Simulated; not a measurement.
# Ir2BaB2, a composed functional: a self-consistent calculation at fixed positions

Program: an electronic-structure code (development build), plane waves with its own PAW datasets. The cell is a known structure type with other elements put in, at an estimated volume. It was generated, and needn't be a real material.

## Input

Lengths are in Å, energies in eV and positions fractional. Keys for the starting density, mixing and convergence are left out.

```yaml
crystal:
  lattice:
    - [0.0, 3.939801, 0.0]
    - [3.939801, 0.0, 0.0]
    - [1.969901, 1.969901, -5.660634]
  atoms:
    - { symbol: Ir, position: [0.75, 0.25, 0.5] }
    - { symbol: Ir, position: [0.25, 0.75, 0.5] }
    - { symbol: Ba, position: [0.0, 0.0, 0.0] }
    - { symbol: B, position: [0.319, 0.319, 0.362] }
    - { symbol: B, position: [0.681, 0.681, 0.638] }
kpoints:
  mp_grid: { grid: [5, 5, 3], shift: [0.5, 0.5, 0.5] }
magnetization:
  spin_polarized: false
scf:
  occupations: { method: fermi_dirac, width: 0.0271 }
  lower_state_search: "off"
hamiltonian:
  pseudopotentials: { kind: paw }
  xc: { exchange: r2scan, correlation: pbe }
basis:
  ecutwfc: 500
```

## Result

- Free energy: -30173.2850 eV per cell, -6034.6570 eV per atom (its zero depends on the PAW datasets)
- Energy extrapolated to zero smearing: -30173.2835 eV per cell
- Valence electrons: 50
- k-points at the start of the run: 24
- Spin: not polarised

Electrons near each atom are the smooth valence density's integral over a sphere (radii in Å: Ir 1.40, Ba 1.40, B 1.15). The spheres may overlap, only waves up to 11 Å⁻¹ are summed, and the values aren't ionic charges.

| Atom | Electrons |
|---|---|
| Ir 1 | 16.43 |
| Ir 2 | 16.43 |
| Ba 3 | 7.40 |
| B 4 | 3.15 |
| B 5 | 3.15 |

Long-wave Fourier components of the smooth valence density, as its integral over the cell times exp(-iG·r), in electrons:

| h k l | d, Å | Re | Im |
|---|---|---|---|
| 0 0 1 | 5.661 | -25.1 | 0.00 |
| 0 1 0 | 3.721 | 3.22 | 0.00 |
| 0 1 1 | 3.721 | 3.22 | 0.00 |
| 1 0 0 | 3.721 | 3.22 | 0.00 |
| 1 0 1 | 3.721 | 3.22 | 0.00 |
| 0 0 2 | 2.830 | 21.1 | 0.00 |
| 1 1 1 | 2.786 | -13.1 | 0.00 |
| 1 -1 0 | 2.786 | -13.1 | 0.00 |
| 1 0 2 | 2.725 | 4.99 | 0.00 |
| 0 1 2 | 2.725 | 4.99 | 0.00 |
| 0 1 -1 | 2.725 | 4.99 | 0.00 |
| 1 0 -1 | 2.725 | 4.99 | 0.00 |
| 1 1 0 | 2.500 | 17.2 | 0.00 |
| 1 1 2 | 2.500 | 17.2 | 0.00 |

This state isn't known to be the ground state.
